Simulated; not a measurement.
# Mg2W2O8, r2SCAN: a self-consistent calculation at fixed positions

Program: an electronic-structure code (development build), plane waves with its own PAW datasets. The cell matches entry 9013902 of the Crystallography Open Database, at 1.033 times its volume per atom.

## Input

Lengths are in Å, energies in eV and positions fractional. Keys for the starting density, mixing and convergence are left out.

```yaml
crystal:
  lattice:
    - [4.74760742, 0.0, 0.0]
    - [0.0, 5.74545421, 0.0]
    - [-0.07241719, 0.0, 4.99881813]
  atoms:
    - { symbol: Mg, position: [0.5, 0.6742, 0.25] }
    - { symbol: Mg, position: [0.5, 0.3258, 0.75] }
    - { symbol: W, position: [0.0, 0.1819, 0.25] }
    - { symbol: W, position: [0.0, 0.8181, 0.75] }
    - { symbol: O, position: [0.216, 0.107, 0.937] }
    - { symbol: O, position: [0.784, 0.107, 0.563] }
    - { symbol: O, position: [0.784, 0.893, 0.063] }
    - { symbol: O, position: [0.216, 0.893, 0.437] }
    - { symbol: O, position: [0.256, 0.3766, 0.397] }
    - { symbol: O, position: [0.744, 0.3766, 0.103] }
    - { symbol: O, position: [0.744, 0.6234, 0.603] }
    - { symbol: O, position: [0.256, 0.6234, 0.897] }
kpoints:
  mp_grid: { grid: [4, 3, 4], shift: [0.5, 0.5, 0.5] }
magnetization:
  spin_polarized: false
scf:
  occupations: { method: fermi_dirac }
hamiltonian:
  pseudopotentials: { kind: paw }
  xc: r2scan
basis:
  ecutwfc: 500
```

## Result

- Free energy: -29207.0059 eV per cell, -2433.9172 eV per atom (its zero depends on the PAW datasets)
- Energy extrapolated to zero smearing: -29207.0059 eV per cell
- Valence electrons: 96
- k-points at the start of the run: 16
- Spin: not polarised

Electrons near each atom are the smooth valence density's integral over a sphere (radii in Å: Mg 1.40, W 1.40, O 0.95). The spheres may overlap, only waves up to 11 Å⁻¹ are summed, and the values aren't ionic charges.

| Atom | Electrons |
|---|---|
| Mg 1 | 9.33 |
| Mg 2 | 9.33 |
| W 3 | 13.41 |
| W 4 | 13.41 |
| O 5 | 5.80 |
| O 6 | 5.80 |
| O 7 | 5.80 |
| O 8 | 5.80 |
| O 9 | 5.82 |
| O 10 | 5.82 |
| O 11 | 5.82 |
| O 12 | 5.82 |

Long-wave Fourier components of the smooth valence density, as its integral over the cell times exp(-iG·r), in electrons:

| h k l | d, Å | Re | Im |
|---|---|---|---|
| 0 1 0 | 5.745 | 2.82 | 0.00 |
| 1 0 0 | 4.747 | 7.50 | 0.00 |
| 0 1 1 | 3.771 | -5.84 | 0.00 |
| 0 1 -1 | 3.771 | 5.84 | 0.00 |
| 1 1 0 | 3.660 | 17.8 | 0.00 |
| 1 -1 0 | 3.660 | 17.8 | 0.00 |
| 1 1 -1 | 2.969 | 23.9 | 0.00 |
| 1 -1 -1 | 2.969 | -23.9 | 0.00 |
| 1 1 1 | 2.937 | -23.9 | 0.00 |
| 1 -1 1 | 2.937 | 23.9 | 0.00 |
| 0 2 0 | 2.873 | -12.7 | 0.00 |
| 0 0 2 | 2.499 | -9.02 | 0.00 |
| 0 2 1 | 2.491 | -3.84 | 0.00 |
| 0 2 -1 | 2.491 | 3.84 | 0.00 |

This state isn't known to be the ground state.
